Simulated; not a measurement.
# CaPd5, a composed functional: a self-consistent calculation at fixed positions

Program: an electronic-structure code (development build), plane waves with its own PAW datasets. The cell matches entry 1527060 of the Crystallography Open Database, at 1.021 times its volume per atom.

## Input

Lengths are in Å, energies in eV and positions fractional. Keys for the starting density, mixing and convergence are left out.

```yaml
crystal:
  lattice:
    - [2.591671, 4.488902, 0.0]
    - [-2.591671, 4.488902, 0.0]
    - [0.0, 0.0, 4.253824]
  atoms:
    - { symbol: Ca, position: [0.0, 0.0, 0.0] }
    - { symbol: Pd, position: [0.5, 0.5, 0.5] }
    - { symbol: Pd, position: [0.5, 0.0, 0.5] }
    - { symbol: Pd, position: [0.0, 0.5, 0.5] }
    - { symbol: Pd, position: [0.3333, 0.3334, 0.0] }
    - { symbol: Pd, position: [0.6666, 0.6667, 0.0] }
kpoints:
  mp_grid: { grid: [4, 4, 4], shift: [0.0, 0.0, 0.0] }
magnetization:
  spin_polarized: false
scf:
  occupations: { method: gaussian, width: 0.0118 }
  lower_state_search: "off"
hamiltonian:
  pseudopotentials: { kind: paw }
  xc: { exchange: { rpw86: 0.85, slater: 0.15 }, correlation: vwn5 }
basis:
  ecutwfc: 420
```

## Result

- Free energy: -37027.2759 eV per cell, -6171.2126 eV per atom (its zero depends on the PAW datasets)
- Energy extrapolated to zero smearing: -37027.2755 eV per cell
- Valence electrons: 100
- k-points at the start of the run: 21
- Spin: not polarised

Electrons near each atom are the smooth valence density's integral over a sphere (radii in Å: Ca 1.40, Pd 1.40). The spheres may overlap, only waves up to 11 Å⁻¹ are summed, and the values aren't ionic charges.

| Atom | Electrons |
|---|---|
| Ca 1 | 8.51 |
| Pd 2 | 17.62 |
| Pd 3 | 17.63 |
| Pd 4 | 17.63 |
| Pd 5 | 17.57 |
| Pd 6 | 17.57 |

Long-wave Fourier components of the smooth valence density, as its integral over the cell times exp(-iG·r), in electrons:

| h k l | d, Å | Re | Im |
|---|---|---|---|
| 0 1 0 | 4.489 | -22.0 | 0.00 |
| 1 0 0 | 4.489 | -22.0 | 0.00 |
| 1 1 0 | 4.489 | -22.0 | 0.00 |
| 0 0 1 | 4.254 | -7.16 | 0.00 |
| 0 1 1 | 3.088 | 5.72 | 0.00 |
| 0 1 -1 | 3.088 | 5.72 | 0.00 |
| 1 0 1 | 3.088 | 5.72 | 0.00 |
| 1 0 -1 | 3.088 | 5.72 | 0.00 |
| 1 1 1 | 3.088 | 5.72 | 0.00 |
| 1 1 -1 | 3.088 | 5.72 | 0.00 |
| 1 -1 0 | 2.592 | 15.0 | 0.01 |
| 1 2 0 | 2.592 | 15.0 | -0.01 |
| 2 1 0 | 2.592 | 15.0 | 0.01 |
| 0 2 0 | 2.244 | 21.6 | 0.01 |

This state isn't known to be the ground state.
